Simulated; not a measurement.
# H2Al2Sr, PBE: a self-consistent calculation at fixed positions

Program: an electronic-structure code (development build), plane waves with its own PAW datasets. The cell is strained, with displaced atoms. It was generated, and needn't be a real material.

## Input

Lengths are in Å, energies in eV and positions fractional. Keys for the starting density, mixing and convergence are left out.

```yaml
crystal:
  lattice:
    - [2.214074, 3.862735, 0.007161]
    - [-2.307244, 3.916527, 0.021039]
    - [-0.01448, 0.016987, 4.75768]
  atoms:
    - { symbol: H, position: [0.346395, 0.338761, 0.118493] }
    - { symbol: H, position: [0.637818, 0.728982, 0.886067] }
    - { symbol: Al, position: [0.315259, 0.331919, 0.461789] }
    - { symbol: Al, position: [0.721131, 0.693347, 0.573233] }
    - { symbol: Sr, position: [0.026558, 0.014013, 0.009276] }
kpoints:
  mp_grid: { grid: [5, 5, 4], shift: [0.5, 0.0, 0.0] }
magnetization:
  spin_polarized: false
scf:
  occupations: { method: fermi_dirac, width: 0.0159 }
  lower_state_search: "off"
hamiltonian:
  pseudopotentials: { kind: paw }
  xc: pbe
basis:
  ecutwfc: 420
```

## Result

- Free energy: -4651.7939 eV per cell, -930.3588 eV per atom (its zero depends on the PAW datasets)
- Energy extrapolated to zero smearing: -4651.7936 eV per cell
- Valence electrons: 18
- k-points at the start of the run: 51
- Spin: not polarised

Electrons near each atom are the smooth valence density's integral over a sphere (radii in Å: H 0.66, Al 1.40, Sr 1.40). The spheres may overlap, only waves up to 11 Å⁻¹ are summed, and the values aren't ionic charges.

| Atom | Electrons |
|---|---|
| H 1 | 0.69 |
| H 2 | 0.73 |
| Al 3 | 2.28 |
| Al 4 | 2.39 |
| Sr 5 | 8.03 |

Long-wave Fourier components of the smooth valence density, as its integral over the cell times exp(-iG·r), in electrons:

| h k l | d, Å | Re | Im |
|---|---|---|---|
| 0 0 1 | 4.758 | 5.11 | -0.08 |
| 0 1 0 | 3.949 | 4.49 | -0.32 |
| 1 1 0 | 3.889 | 3.21 | -1.05 |
| 1 0 0 | 3.868 | 4.20 | -0.97 |
| 0 1 1 | 3.052 | 3.44 | -0.41 |
| 0 1 -1 | 3.026 | 5.95 | -0.21 |
| 1 1 1 | 3.021 | 5.58 | -1.77 |
| 1 0 -1 | 3.004 | 5.28 | -0.50 |
| 1 1 -1 | 3.001 | 3.61 | -0.73 |
| 1 0 1 | 2.999 | 2.94 | -1.06 |
| 0 0 2 | 2.379 | 3.61 | -0.43 |
| 1 2 0 | 2.272 | 3.89 | -1.43 |
| 1 -1 0 | 2.260 | 3.89 | 0.07 |
| 2 1 0 | 2.226 | 3.70 | -1.29 |

This state isn't known to be the ground state.
